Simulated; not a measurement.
# Sb4As2S4, r2SCAN: a self-consistent calculation at fixed positions

Program: an electronic-structure code (development build), plane waves with its own PAW datasets. The cell is a known structure type with other elements put in, at an estimated volume, with no exact symmetry. It was generated, and needn't be a real material.

## Input

Lengths are in Å, energies in eV and positions fractional. Keys for the starting density, mixing and convergence are left out.

```yaml
crystal:
  lattice:
    - [0.0406766, 3.96345392, -0.01259237]
    - [5.57339752, -1.92650144, 0.08199124]
    - [-0.18782854, 2.01717499, -11.3976036]
  atoms:
    - { symbol: Sb, position: [0.028231, 0.717195, 0.819368] }
    - { symbol: Sb, position: [0.120359, 0.305247, 0.173343] }
    - { symbol: Sb, position: [0.863299, 0.216982, 0.585067] }
    - { symbol: Sb, position: [0.097612, 0.773317, 0.430617] }
    - { symbol: As, position: [0.436499, 0.795816, 0.987274] }
    - { symbol: As, position: [0.605488, 0.241222, 0.0462] }
    - { symbol: S, position: [0.230262, 0.196017, 0.775549] }
    - { symbol: S, position: [0.623381, 0.771003, 0.222381] }
    - { symbol: S, position: [0.677716, 0.795246, 0.560902] }
    - { symbol: S, position: [0.414898, 0.23589, 0.420354] }
kpoints:
  mp_grid: { grid: [5, 3, 2], shift: [0.0, 0.5, 0.0] }
magnetization:
  spin_polarized: false
scf:
  occupations: { method: fermi_dirac }
  lower_state_search: "off"
hamiltonian:
  pseudopotentials: { kind: paw }
  xc: r2scan
basis:
  ecutwfc: 500
```

## Result

- Free energy: -39346.0847 eV per cell, -3934.6085 eV per atom (its zero depends on the PAW datasets)
- Energy extrapolated to zero smearing: -39346.0560 eV per cell
- Valence electrons: 114
- k-points at the start of the run: 16
- Spin: not polarised

Electrons near each atom are the smooth valence density's integral over a sphere (radii in Å: Sb 1.40, As 1.40, S 1.32). The spheres may overlap, only waves up to 11 Å⁻¹ are summed, and the values aren't ionic charges.

| Atom | Electrons |
|---|---|
| Sb 1 | 12.90 |
| Sb 2 | 13.08 |
| Sb 3 | 12.97 |
| Sb 4 | 13.28 |
| As 5 | 13.86 |
| As 6 | 14.22 |
| S 7 | 5.12 |
| S 8 | 5.09 |
| S 9 | 5.76 |
| S 10 | 5.26 |

Long-wave Fourier components of the smooth valence density, as its integral over the cell times exp(-iG·r), in electrons:

| h k l | d, Å | Re | Im |
|---|---|---|---|
| 0 0 1 | 11.387 | 7.47 | -2.08 |
| 0 0 2 | 5.694 | 19.6 | -6.51 |
| 0 1 0 | 5.590 | 5.94 | 0.14 |
| 0 1 -1 | 5.083 | 5.82 | -4.07 |
| 0 1 1 | 4.956 | -12.7 | 2.25 |
| 0 1 -2 | 4.054 | 42.5 | 1.97 |
| 0 1 2 | 3.927 | -24.9 | 3.01 |
| 0 0 3 | 3.796 | -9.40 | -7.41 |
| 1 0 0 | 3.712 | 6.68 | -4.02 |
| 1 0 1 | 3.707 | -25.8 | 3.44 |
| 1 -1 1 | 3.673 | -0.32 | -2.07 |
| 1 -1 0 | 3.653 | -15.6 | 0.26 |
| 1 0 -1 | 3.375 | -15.2 | -11.3 |
| 1 0 2 | 3.363 | -3.82 | 12.8 |

This state isn't known to be the ground state.
